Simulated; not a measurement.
# Ca12O12, LDA +U: a self-consistent calculation at fixed positions

Program: an electronic-structure code (development build), plane waves with its own PAW datasets. The cell is a crystal's, with a point defect. It was generated, and needn't be a real material.

## Input

Lengths are in Å, energies in eV and positions fractional. Keys for the starting density, mixing and convergence are left out.

```yaml
crystal:
  lattice:
    - [0.0, 4.84447329, 4.84447329]
    - [4.84447329, 0.0, 4.84447329]
    - [7.26670993, 7.26670993, 0.0]
  atoms:
    - { symbol: Ca, position: [0.0, 0.0, 0.0] }
    - { symbol: Ca, position: [0.0, 0.0, 0.333333333] }
    - { symbol: Ca, position: [0.012032222, 0.012032222, 0.658645185] }
    - { symbol: Ca, position: [0.012032222, 0.487967778, 0.008021481] }
    - { symbol: Ca, position: [0.0, 0.5, 0.333333333] }
    - { symbol: Ca, position: [0.012032222, 0.487967778, 0.658645185] }
    - { symbol: Ca, position: [0.487967778, 0.012032222, 0.008021481] }
    - { symbol: Ca, position: [0.5, 0.0, 0.333333333] }
    - { symbol: Ca, position: [0.487967778, 0.012032222, 0.658645185] }
    - { symbol: Ca, position: [0.487967778, 0.487967778, 0.008021481] }
    - { symbol: Ca, position: [0.5, 0.5, 0.333333333] }
    - { symbol: Ca, position: [0.5, 0.5, 0.666666667] }
    - { symbol: O, position: [0.25, 0.25, 0.166666667] }
    - { symbol: O, position: [0.25, 0.25, 0.5] }
    - { symbol: O, position: [0.25, 0.25, 0.833333333] }
    - { symbol: O, position: [0.25, 0.75, 0.166666667] }
    - { symbol: O, position: [0.25, 0.75, 0.5] }
    - { symbol: O, position: [0.25, 0.75, 0.833333333] }
    - { symbol: O, position: [0.75, 0.25, 0.166666667] }
    - { symbol: O, position: [0.75, 0.25, 0.5] }
    - { symbol: O, position: [0.75, 0.25, 0.833333333] }
    - { symbol: O, position: [0.75, 0.75, 0.166666667] }
    - { symbol: O, position: [0.75, 0.75, 0.5] }
    - { symbol: O, position: [0.75, 0.75, 0.833333333], spin: 1.0 }
kpoints:
  mp_grid: { grid: [3, 3, 2], shift: [0.0, 0.0, 0.0] }
magnetization:
  spin_polarized: true
scf:
  occupations: { method: gaussian, width: 0.0346 }
hamiltonian:
  pseudopotentials: { kind: paw }
  xc: lda
  hubbard:
    projectors: all-electron-ortho-atomic
    sites: [{ species: O, l: p, u_eff: 7.88 }]
basis:
  ecutwfc: 420
total_charge: 1
```

## Result

- Free energy: -27963.2351 eV per cell, -1165.1348 eV per atom (its zero depends on the PAW datasets)
- Energy extrapolated to zero smearing: -27963.2351 eV per cell
- Valence electrons: 191
- k-points at the start of the run: 8
- Spin: collinear
- Total spin moment of the cell: about 1.0 μB

Electrons near each atom are the smooth valence density's integral over a sphere (radii in Å: Ca 1.40, O 0.95). The spheres may overlap, only waves up to 11 Å⁻¹ are summed, and the values aren't ionic charges. The spin moments are the program's own, from other spheres that don't overlap.

| Atom | Electrons | Spin moment, μB |
|---|---|---|
| Ca 1 | 8.56 | 0.00 |
| Ca 2 | 8.56 | 0.00 |
| Ca 3 | 8.57 | 0.00 |
| Ca 4 | 8.57 | 0.00 |
| Ca 5 | 8.56 | 0.00 |
| Ca 6 | 8.57 | 0.00 |
| Ca 7 | 8.57 | 0.00 |
| Ca 8 | 8.56 | 0.00 |
| Ca 9 | 8.57 | 0.00 |
| Ca 10 | 8.57 | 0.00 |
| Ca 11 | 8.56 | 0.00 |
| Ca 12 | 8.56 | 0.00 |
| O 13 | 5.75 | 0.00 |
| O 14 | 5.75 | 0.00 |
| O 15 | 5.71 | 0.00 |
| O 16 | 5.71 | 0.00 |
| O 17 | 5.71 | 0.00 |
| O 18 | 5.71 | 0.00 |
| O 19 | 5.71 | 0.00 |
| O 20 | 5.71 | 0.00 |
| O 21 | 5.71 | 0.00 |
| O 22 | 5.71 | 0.00 |
| O 23 | 5.71 | 0.00 |
| O 24 | 5.43 | 0.89 |

Long-wave Fourier components of the smooth valence density, as its integral over the cell times exp(-iG·r), in electrons:

| h k l | d, Å | Re | Im |
|---|---|---|---|
| 0 0 1 | 8.391 | -1.30 | -2.25 |
| 1 1 1 | 5.933 | 1.57 | 2.72 |
| 0 1 0 | 5.594 | 0.00 | -3.92 |
| 1 0 0 | 5.594 | 0.00 | -3.92 |
| 0 1 1 | 5.594 | 1.48 | -0.85 |
| 1 0 1 | 5.594 | 1.48 | -0.85 |
| 1 1 0 | 4.845 | 0.31 | 0.00 |
| 1 1 2 | 4.845 | -1.76 | 3.05 |
| 0 0 2 | 4.195 | 1.90 | -3.29 |
| 1 0 -1 | 4.070 | -1.78 | -1.03 |
| 0 1 -1 | 4.070 | -1.78 | -1.03 |
| 0 1 2 | 4.070 | -0.58 | -0.33 |
| 1 0 2 | 4.070 | -0.58 | -0.33 |
| 1 -1 0 | 3.426 | -0.11 | 0.00 |

This state isn't known to be the ground state.
